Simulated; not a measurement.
# O2YCr, PBE0: a self-consistent calculation at fixed positions

Program: an electronic-structure code (development build), plane waves with its own PAW datasets. The cell is a known structure type with other elements put in, then strained and with its atoms displaced. It was generated, and needn't be a real material.

## Input

Lengths are in Å, energies in eV and positions fractional. Keys for the starting density, mixing and convergence are left out.

```yaml
crystal:
  lattice:
    - [3.395254, -0.084779, 0.011745]
    - [-1.771047, 2.897533, -0.026568]
    - [0.068422, -1.943052, 5.314269]
  atoms:
    - { symbol: O, position: [0.242433, 0.426405, 0.720219] }
    - { symbol: O, position: [0.680082, 0.491813, 0.248127] }
    - { symbol: "Y", position: [0.960926, 0.939252, 0.964992] }
    - { symbol: Cr, position: [0.590628, 0.105915, 0.51744] }
kpoints:
  mp_grid: { grid: [4, 5, 2], shift: [0, 0, 0] }
magnetization:
  spin_polarized: false
scf:
  occupations: { method: fermi_dirac, width: 0.0252 }
hamiltonian:
  pseudopotentials: { kind: paw }
  xc: pbe0
basis:
  ecutwfc: 420
```

## Result

The hybrid ran on the mesh above. Its free energy and density were then corrected to a 6×7×4 mesh, by adding the change that a PBE run showed between the two meshes.

- Free energy: -8363.1583 eV per cell, -2090.7896 eV per atom (its zero depends on the PAW datasets)
- Valence electrons: 37
- k-points at the start of the run: 22
- Spin: not polarised

Electrons near each atom are the smooth valence density's integral over a sphere (radii in Å: O 0.95, Y 1.40, Cr 1.40). The spheres may overlap, only waves up to 11 Å⁻¹ are summed, and the values aren't ionic charges.

| Atom | Electrons |
|---|---|
| O 1 | 5.75 |
| O 2 | 5.66 |
| Y 3 | 9.08 |
| Cr 4 | 13.29 |

Long-wave Fourier components of the smooth valence density, as its integral over the cell times exp(-iG·r), in electrons:

| h k l | d, Å | Re | Im |
|---|---|---|---|
| 0 0 1 | 5.300 | -4.90 | 3.05 |
| 1 -1 0 | 2.924 | -0.64 | -1.73 |
| 0 1 -1 | 2.814 | -3.82 | 5.40 |
| 1 0 0 | 2.807 | -4.51 | 5.74 |
| 1 -1 1 | 2.805 | 5.83 | -0.47 |
| 1 0 -1 | 2.687 | 4.50 | -4.91 |
| 0 1 0 | 2.672 | 3.12 | -5.81 |
| 0 0 2 | 2.650 | 4.40 | -1.58 |
| 1 -1 -1 | 2.370 | 17.7 | -0.45 |
| 0 1 -2 | 2.333 | 18.2 | -3.17 |
| 1 0 1 | 2.316 | 16.0 | -0.83 |
| 1 -1 2 | 2.190 | -5.76 | 1.67 |
| 1 0 -2 | 2.125 | -1.18 | 1.94 |
| 0 1 1 | 2.108 | -0.66 | 7.35 |

This state isn't known to be the ground state.
